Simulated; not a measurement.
# Lu8S16Rb8, r2SCAN: a self-consistent calculation at fixed positions

Program: an electronic-structure code (development build), plane waves with its own PAW datasets. The cell is strained, with displaced atoms. It was generated, and needn't be a real material.

## Input

Lengths are in Å, energies in eV and positions fractional. Keys for the starting density, mixing and convergence are left out.

```yaml
crystal:
  lattice:
    - [5.929494, 3.384888, 0.236736]
    - [-3.858533, 6.606162, -0.180597]
    - [0.576573, -4.468996, 15.417811]
  atoms:
    - { symbol: Lu, position: [0.238959, 0.363298, 0.242339] }
    - { symbol: Lu, position: [0.251736, 0.384919, 0.748794] }
    - { symbol: Lu, position: [0.239654, 0.871167, 0.244115] }
    - { symbol: Lu, position: [0.272218, 0.872885, 0.753245] }
    - { symbol: Lu, position: [0.782715, 0.156805, 0.25742] }
    - { symbol: Lu, position: [0.743989, 0.125712, 0.742895] }
    - { symbol: Lu, position: [0.755647, 0.637914, 0.243554] }
    - { symbol: Lu, position: [0.770639, 0.628566, 0.752855] }
    - { symbol: S, position: [0.122498, 0.182299, 0.343183] }
    - { symbol: S, position: [0.125808, 0.162463, 0.851443] }
    - { symbol: S, position: [0.104207, 0.667044, 0.352029] }
    - { symbol: S, position: [0.098864, 0.681447, 0.846888] }
    - { symbol: S, position: [0.620992, 0.917916, 0.344023] }
    - { symbol: S, position: [0.603438, 0.922846, 0.851522] }
    - { symbol: S, position: [0.608832, 0.421345, 0.352929] }
    - { symbol: S, position: [0.62914, 0.44189, 0.849511] }
    - { symbol: S, position: [0.369457, 0.575582, 0.155542] }
    - { symbol: S, position: [0.40686, 0.585203, 0.65671] }
    - { symbol: S, position: [0.382214, 0.067129, 0.15376] }
    - { symbol: S, position: [0.387379, 0.086268, 0.657097] }
    - { symbol: S, position: [0.891013, 0.324768, 0.15522] }
    - { symbol: S, position: [0.894702, 0.309822, 0.645285] }
    - { symbol: S, position: [0.853173, 0.819282, 0.144438] }
    - { symbol: S, position: [0.874869, 0.833502, 0.660505] }
    - { symbol: Rb, position: [0.995421, 0.986926, 0.990124] }
    - { symbol: Rb, position: [0.016675, 0.006592, 0.488388] }
    - { symbol: Rb, position: [0.989402, 0.479871, 0.994249] }
    - { symbol: Rb, position: [0.014799, 0.513807, 0.50165] }
    - { symbol: Rb, position: [0.488224, 0.755591, 0.990566] }
    - { symbol: Rb, position: [0.512745, 0.763179, 0.495416] }
    - { symbol: Rb, position: [0.451936, 0.287141, 0.007739] }
    - { symbol: Rb, position: [0.514746, 0.248319, 0.503869] }
kpoints:
  mp_grid: { grid: [3, 3, 2], shift: [0.0, 0.5, 0.5] }
magnetization:
  spin_polarized: false
scf:
  occupations: { method: fermi_dirac }
  lower_state_search: "off"
hamiltonian:
  pseudopotentials: { kind: paw }
  xc: r2scan
total_charge: -1
basis:
  ecutwfc: 500
```

## Result

- Free energy: -158720.5083 eV per cell, -4960.0159 eV per atom (its zero depends on the PAW datasets)
- Energy extrapolated to zero smearing: -158720.4183 eV per cell
- Valence electrons: 369
- k-points at the start of the run: 9
- Spin: not polarised

Electrons near each atom are the smooth valence density's integral over a sphere (radii in Å: Lu 1.40, S 1.32, Rb 1.40). The spheres may overlap, only waves up to 11 Å⁻¹ are summed, and the values aren't ionic charges.

| Atom | Electrons |
|---|---|
| Lu 1 | 22.96 |
| Lu 2 | 22.84 |
| Lu 3 | 22.87 |
| Lu 4 | 22.94 |
| Lu 5 | 22.94 |
| Lu 6 | 22.90 |
| Lu 7 | 22.92 |
| Lu 8 | 22.95 |
| S 9 | 5.55 |
| S 10 | 5.45 |
| S 11 | 5.43 |
| S 12 | 5.53 |
| S 13 | 5.46 |
| S 14 | 5.46 |
| S 15 | 5.43 |
| S 16 | 5.46 |
| S 17 | 5.53 |
| S 18 | 5.49 |
| S 19 | 5.48 |
| S 20 | 5.50 |
| S 21 | 5.54 |
| S 22 | 5.45 |
| S 23 | 5.45 |
| S 24 | 5.52 |
| Rb 25 | 7.52 |
| Rb 26 | 7.52 |
| Rb 27 | 7.51 |
| Rb 28 | 7.51 |
| Rb 29 | 7.53 |
| Rb 30 | 7.51 |
| Rb 31 | 7.53 |
| Rb 32 | 7.51 |

Long-wave Fourier components of the smooth valence density, as its integral over the cell times exp(-iG·r), in electrons:

| h k l | d, Å | Re | Im |
|---|---|---|---|
| 0 0 1 | 15.367 | 2.13 | 0.49 |
| 0 0 2 | 7.684 | -153 | -0.97 |
| 0 1 -1 | 7.498 | 2.01 | 2.52 |
| 0 1 0 | 7.340 | -2.49 | 0.07 |
| 1 0 0 | 6.810 | 6.92 | -1.52 |
| 1 0 -1 | 6.418 | 1.61 | 4.73 |
| 0 1 -2 | 6.265 | 4.06 | -1.91 |
| 1 0 1 | 6.050 | -0.59 | -14.4 |
| 0 1 1 | 5.997 | -7.94 | 4.90 |
| 1 0 -2 | 5.311 | -4.03 | -3.61 |
| 0 0 3 | 5.122 | -3.91 | 0.08 |
| 1 -1 0 | 5.076 | -0.27 | 2.55 |
| 1 1 -1 | 5.055 | 3.82 | 1.06 |
| 1 -1 1 | 5.028 | 5.78 | -7.78 |

This state isn't known to be the ground state.
